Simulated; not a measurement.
# Y4Se12Ag4Ba4, PBE: a self-consistent calculation at fixed positions

Program: an electronic-structure code (development build), plane waves with its own PAW datasets. The cell is strained, with displaced atoms. It was generated, and needn't be a real material.

## Input

Lengths are in Å, energies in eV and positions fractional. Keys for the starting density, mixing and convergence are left out.

```yaml
crystal:
  lattice:
    - [8.293548, 0.024215, 0.04959]
    - [2.053351, -7.008388, -0.01308]
    - [4.084562, -0.026521, -10.893125]
  atoms:
    - { symbol: "Y", position: [0.994993, 0.003284, 0.998494] }
    - { symbol: "Y", position: [0.522713, 0.982816, 0.99764] }
    - { symbol: "Y", position: [0.239392, 0.027411, 0.502263] }
    - { symbol: "Y", position: [0.750839, 0.011163, 0.499303] }
    - { symbol: Se, position: [0.338454, 0.728401, 0.940291] }
    - { symbol: Se, position: [0.833234, 0.725946, 0.954794] }
    - { symbol: Se, position: [0.471904, 0.26935, 0.445774] }
    - { symbol: Se, position: [0.949573, 0.294793, 0.447439] }
    - { symbol: Se, position: [0.140105, 0.298921, 0.05609] }
    - { symbol: Se, position: [0.662144, 0.275297, 0.036282] }
    - { symbol: Se, position: [0.064343, 0.711857, 0.538158] }
    - { symbol: Se, position: [0.51884, 0.733899, 0.56039] }
    - { symbol: Ag, position: [0.405355, 0.911284, 0.757945] }
    - { symbol: Ag, position: [0.893402, 0.911146, 0.7465] }
    - { symbol: Ag, position: [0.105644, 0.101379, 0.249433] }
    - { symbol: Ag, position: [0.608573, 0.055305, 0.241445] }
    - { symbol: Se, position: [0.420304, 0.82325, 0.258788] }
    - { symbol: Se, position: [0.922964, 0.849452, 0.240852] }
    - { symbol: Se, position: [0.066007, 0.14681, 0.764387] }
    - { symbol: Se, position: [0.596596, 0.128211, 0.754707] }
    - { symbol: Ba, position: [0.258104, 0.525841, 0.760136] }
    - { symbol: Ba, position: [0.757537, 0.503984, 0.71935] }
    - { symbol: Ba, position: [0.262613, 0.497709, 0.250473] }
    - { symbol: Ba, position: [0.752006, 0.492878, 0.260256] }
kpoints:
  mp_grid: { grid: [3, 3, 2], shift: [0.5, 0.5, 0.0] }
magnetization:
  spin_polarized: false
scf:
  occupations: { method: gaussian, width: 0.1768 }
  lower_state_search: "off"
hamiltonian:
  pseudopotentials: { kind: paw }
  xc: pbe
basis:
  ecutwfc: 420
```

## Result

- Free energy: -135219.7360 eV per cell, -5634.1557 eV per atom (its zero depends on the PAW datasets)
- Energy extrapolated to zero smearing: -135219.7360 eV per cell
- Valence electrons: 352
- k-points at the start of the run: 10
- Spin: not polarised

Electrons near each atom are the smooth valence density's integral over a sphere (radii in Å: Y 1.40, Se 1.40, Ag 1.40, Ba 1.40). The spheres may overlap, only waves up to 11 Å⁻¹ are summed, and the values aren't ionic charges.

| Atom | Electrons |
|---|---|
| Y 1 | 8.83 |
| Y 2 | 8.84 |
| Y 3 | 8.75 |
| Y 4 | 8.77 |
| Se 5 | 15.22 |
| Se 6 | 15.13 |
| Se 7 | 15.13 |
| Se 8 | 15.16 |
| Se 9 | 15.08 |
| Se 10 | 15.07 |
| Se 11 | 15.04 |
| Se 12 | 15.15 |
| Ag 13 | 18.33 |
| Ag 14 | 18.23 |
| Ag 15 | 18.16 |
| Ag 16 | 18.16 |
| Se 17 | 15.15 |
| Se 18 | 15.13 |
| Se 19 | 15.15 |
| Se 20 | 15.22 |
| Ba 21 | 7.37 |
| Ba 22 | 7.37 |
| Ba 23 | 7.37 |
| Ba 24 | 7.39 |

Long-wave Fourier components of the smooth valence density, as its integral over the cell times exp(-iG·r), in electrons:

| h k l | d, Å | Re | Im |
|---|---|---|---|
| 0 0 1 | 10.917 | 2.00 | 0.53 |
| 1 0 0 | 7.515 | 0.81 | 4.65 |
| 1 0 1 | 7.451 | 0.00 | 0.22 |
| 0 1 0 | 7.014 | 77.9 | 5.36 |
| 1 1 0 | 5.959 | 1.26 | -1.68 |
| 1 1 1 | 5.947 | -2.53 | 7.48 |
| 0 1 1 | 5.920 | -20.3 | 5.98 |
| 0 1 -1 | 5.882 | 28.1 | -3.62 |
| 0 0 2 | 5.459 | -24.9 | 4.93 |
| 1 0 -1 | 5.409 | 3.80 | 7.06 |
| 1 0 2 | 5.338 | 6.11 | -2.44 |
| 1 1 -1 | 4.723 | -1.79 | -2.49 |
| 1 1 2 | 4.705 | 3.84 | 7.73 |
| 1 -1 0 | 4.569 | -10.2 | 17.3 |

This state isn't known to be the ground state.
